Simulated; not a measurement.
# AuO4, r2SCAN: a self-consistent calculation at fixed positions

Program: an electronic-structure code (development build), plane waves with its own PAW datasets. The system is an isolated atom, molecule or cluster in a periodic box.

## Input

Lengths are in Å, energies in eV and positions fractional. Keys for the starting density, mixing and convergence are left out.

```yaml
crystal:
  lattice:
    - [11.42723, 0.0, 0.0]
    - [0.0, 11.42723, 0.0]
    - [0.0, 0.0, 11.42723]
  atoms:
    - { symbol: Au, position: [0.5, 0.5, 0.5] }
    - { symbol: O, position: [0.590506129, 0.590506129, 0.590506129] }
    - { symbol: O, position: [0.590506129, 0.409493871, 0.409493871] }
    - { symbol: O, position: [0.409493871, 0.590506129, 0.409493871] }
    - { symbol: O, position: [0.409493871, 0.409493871, 0.590506129] }
kpoints:
  mp_grid: { grid: [1, 1, 1], shift: [0.0, 0.0, 0.0] }
magnetization:
  spin_polarized: true
scf:
  occupations: { method: fermi_dirac }
hamiltonian:
  pseudopotentials: { kind: paw }
  xc: r2scan
basis:
  ecutwfc: 500
```

## Result

- Free energy: -15419.6704 eV per cell, -3083.9341 eV per atom (its zero depends on the PAW datasets)
- Energy extrapolated to zero smearing: -15419.5995 eV per cell
- Valence electrons: 43
- k-points at the start of the run: 1
- Spin: collinear
- Total spin moment of the cell: about 1.0 μB

Electrons near each atom are the smooth valence density's integral over a sphere (radii in Å: Au 1.40, O 0.95). The spheres may overlap, only waves up to 11 Å⁻¹ are summed, and the values aren't ionic charges. The spin moments are the program's own, from other spheres that don't overlap.

| Atom | Electrons | Spin moment, μB |
|---|---|---|
| Au 1 | 19.11 | 0.14 |
| O 2 | 5.51 | 0.18 |
| O 3 | 5.51 | 0.18 |
| O 4 | 5.51 | 0.18 |
| O 5 | 5.51 | 0.18 |

Long-wave Fourier components of the smooth valence density, as its integral over the cell times exp(-iG·r), in electrons:

| h k l | d, Å | Re | Im |
|---|---|---|---|
| 0 0 1 | 11.427 | -37.9 | 0.00 |
| 0 1 0 | 11.427 | -37.9 | 0.00 |
| 1 0 0 | 11.427 | -37.9 | 0.00 |
| 0 1 1 | 8.080 | 33.6 | 0.00 |
| 0 1 -1 | 8.080 | 33.6 | 0.00 |
| 1 0 1 | 8.080 | 33.6 | 0.00 |
| 1 0 -1 | 8.080 | 33.6 | 0.00 |
| 1 1 0 | 8.080 | 33.6 | 0.00 |
| 1 -1 0 | 8.080 | 33.6 | 0.00 |
| 1 1 1 | 6.598 | -30.0 | -3.56 |
| 1 1 -1 | 6.598 | -30.0 | 3.56 |
| 1 -1 1 | 6.598 | -30.0 | 3.56 |
| 1 -1 -1 | 6.598 | -30.0 | -3.56 |
| 0 0 2 | 5.714 | 25.2 | 0.00 |

This state isn't known to be the ground state.
